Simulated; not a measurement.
# LiPt7, HSE06: a self-consistent calculation at fixed positions

Program: an electronic-structure code (development build), plane waves with its own PAW datasets. The cell is strained, with displaced atoms. It was generated, and needn't be a real material.

## Input

Lengths are in Å, energies in eV and positions fractional. Keys for the starting density, mixing and convergence are left out.

```yaml
crystal:
  lattice:
    - [0.01061, 3.916935, 3.819449]
    - [3.849464, -0.042865, 3.872924]
    - [3.772636, 3.893582, 0.033963]
  atoms:
    - { symbol: Li, position: [0.453922, 0.451873, 0.545521] }
    - { symbol: Pt, position: [0.017301, 0.025784, 0.988832] }
    - { symbol: Pt, position: [0.537379, 0.997804, 0.984034] }
    - { symbol: Pt, position: [0.511672, 0.007182, 0.531256] }
    - { symbol: Pt, position: [0.015759, 0.502298, 0.477472] }
    - { symbol: Pt, position: [0.999095, 0.520283, 0.987055] }
    - { symbol: Pt, position: [0.52318, 0.554297, 0.951959] }
    - { symbol: Pt, position: [0.991869, 0.97819, 0.522872] }
kpoints:
  mp_grid: { grid: [2, 2, 3], shift: [0, 0, 0] }
magnetization:
  spin_polarized: false
scf:
  occupations: { method: fermi_dirac, width: 0.0519 }
hamiltonian:
  pseudopotentials: { kind: paw }
  xc: hse06
basis:
  ecutwfc: 420
```

## Result

The hybrid ran on the mesh above. Its free energy and density were then corrected to a 4×4×4 mesh, by adding the change that a PBE run showed between the two meshes.

- Free energy: -87880.7676 eV per cell, -10985.0960 eV per atom (its zero depends on the PAW datasets)
- Valence electrons: 129
- k-points at the start of the run: 8
- Spin: not polarised

Electrons near each atom are the smooth valence density's integral over a sphere (radii in Å: Li 1.40, Pt 1.40). The spheres may overlap, only waves up to 11 Å⁻¹ are summed, and the values aren't ionic charges.

| Atom | Electrons |
|---|---|
| Li 1 | 3.55 |
| Pt 2 | 17.26 |
| Pt 3 | 17.34 |
| Pt 4 | 17.39 |
| Pt 5 | 17.20 |
| Pt 6 | 17.25 |
| Pt 7 | 17.31 |
| Pt 8 | 17.31 |

Long-wave Fourier components of the smooth valence density, as its integral over the cell times exp(-iG·r), in electrons:

| h k l | d, Å | Re | Im |
|---|---|---|---|
| 0 1 0 | 4.516 | 12.5 | 5.25 |
| 1 1 1 | 4.450 | 10.8 | -8.46 |
| 1 0 0 | 4.432 | 12.3 | 3.54 |
| 0 0 1 | 4.396 | 11.6 | 11.1 |
| 1 0 1 | 3.926 | -11.2 | -2.51 |
| 1 1 0 | 3.828 | -12.9 | 1.56 |
| 0 1 1 | 3.805 | -10.6 | 6.28 |
| 1 -1 0 | 2.756 | -8.01 | 3.87 |
| 0 1 -1 | 2.748 | -6.19 | 0.09 |
| 2 1 1 | 2.735 | -8.22 | 0.23 |
| 1 2 1 | 2.730 | -8.31 | -3.48 |
| 1 1 2 | 2.709 | -6.84 | 1.87 |
| 1 0 -1 | 2.668 | -6.49 | 7.50 |
| 1 -1 1 | 2.375 | 5.98 | 5.39 |

This state isn't known to be the ground state.
